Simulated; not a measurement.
# Ir4B4Ce2, PBE: a self-consistent calculation at fixed positions

Program: an electronic-structure code (development build), plane waves with its own PAW datasets. The cell is a slab in vacuum. It was generated, and needn't be a real material.

## Input

Lengths are in Å, energies in eV and positions fractional. Keys for the starting density, mixing and convergence are left out.

```yaml
crystal:
  lattice:
    - [5.739791, 0.0, 0.0]
    - [-1.634784, -6.008776, 0.0]
    - [0.0, 0.0, 15.096169]
  atoms:
    - { symbol: Ir, position: [0.319636, 0.928632, 0.04887] }
    - { symbol: Ir, position: [0.452003, 0.362136, 0.116633] }
    - { symbol: Ir, position: [0.835715, 0.917224, 0.032991] }
    - { symbol: Ir, position: [0.150561, 0.140089, 0.278205] }
    - { symbol: B, position: [0.111853, 0.080117, 0.152401] }
    - { symbol: B, position: [0.640716, 0.218762, 0.032362] }
    - { symbol: B, position: [0.514869, 0.446935, 0.258911] }
    - { symbol: B, position: [0.49437, 0.690661, 0.061081] }
    - { symbol: Ce, position: [0.654035, 0.963893, 0.237184] }
    - { symbol: Ce, position: [0.974777, 0.544287, 0.156198] }
kpoints:
  mp_grid: { grid: [3, 3, 1], shift: [0.0, 0.0, 0.0] }
magnetization:
  spin_polarized: false
scf:
  occupations: { method: gaussian, width: 0.1007 }
  lower_state_search: "off"
hamiltonian:
  pseudopotentials: { kind: paw }
  xc: pbe
basis:
  ecutwfc: 420
```

## Result

- Free energy: -61510.9998 eV per cell, -6151.1000 eV per atom (its zero depends on the PAW datasets)
- Energy extrapolated to zero smearing: -61510.9392 eV per cell
- Valence electrons: 104
- k-points at the start of the run: 5
- Spin: not polarised

Electrons near each atom are the smooth valence density's integral over a sphere (radii in Å: Ir 1.40, B 1.15, Ce 1.40). The spheres may overlap, only waves up to 11 Å⁻¹ are summed, and the values aren't ionic charges.

| Atom | Electrons |
|---|---|
| Ir 1 | 16.04 |
| Ir 2 | 16.17 |
| Ir 3 | 15.78 |
| Ir 4 | 15.96 |
| B 5 | 2.95 |
| B 6 | 2.66 |
| B 7 | 2.37 |
| B 8 | 2.94 |
| Ce 9 | 9.25 |
| Ce 10 | 9.22 |

Long-wave Fourier components of the smooth valence density, as its integral over the cell times exp(-iG·r), in electrons:

| h k l | d, Å | Re | Im |
|---|---|---|---|
| 0 0 1 | 15.096 | 55.9 | -63.7 |
| 0 0 2 | 7.548 | 1.03 | -41.2 |
| 0 1 0 | 6.009 | 25.3 | -6.43 |
| 0 1 1 | 5.583 | 0.78 | -2.54 |
| 0 1 -1 | 5.583 | 25.4 | 17.4 |
| 1 0 0 | 5.538 | -4.73 | -7.66 |
| 1 0 1 | 5.200 | -16.4 | 1.58 |
| 1 0 -1 | 5.200 | -0.33 | -0.35 |
| 0 0 3 | 5.032 | 9.37 | -13.8 |
| 1 -1 0 | 4.739 | 19.4 | -6.49 |
| 0 1 2 | 4.701 | 9.57 | 21.5 |
| 0 1 -2 | 4.701 | 6.69 | 14.0 |
| 1 -1 1 | 4.522 | 0.14 | -22.2 |
| 1 -1 -1 | 4.522 | 6.66 | 7.93 |

This state isn't known to be the ground state.
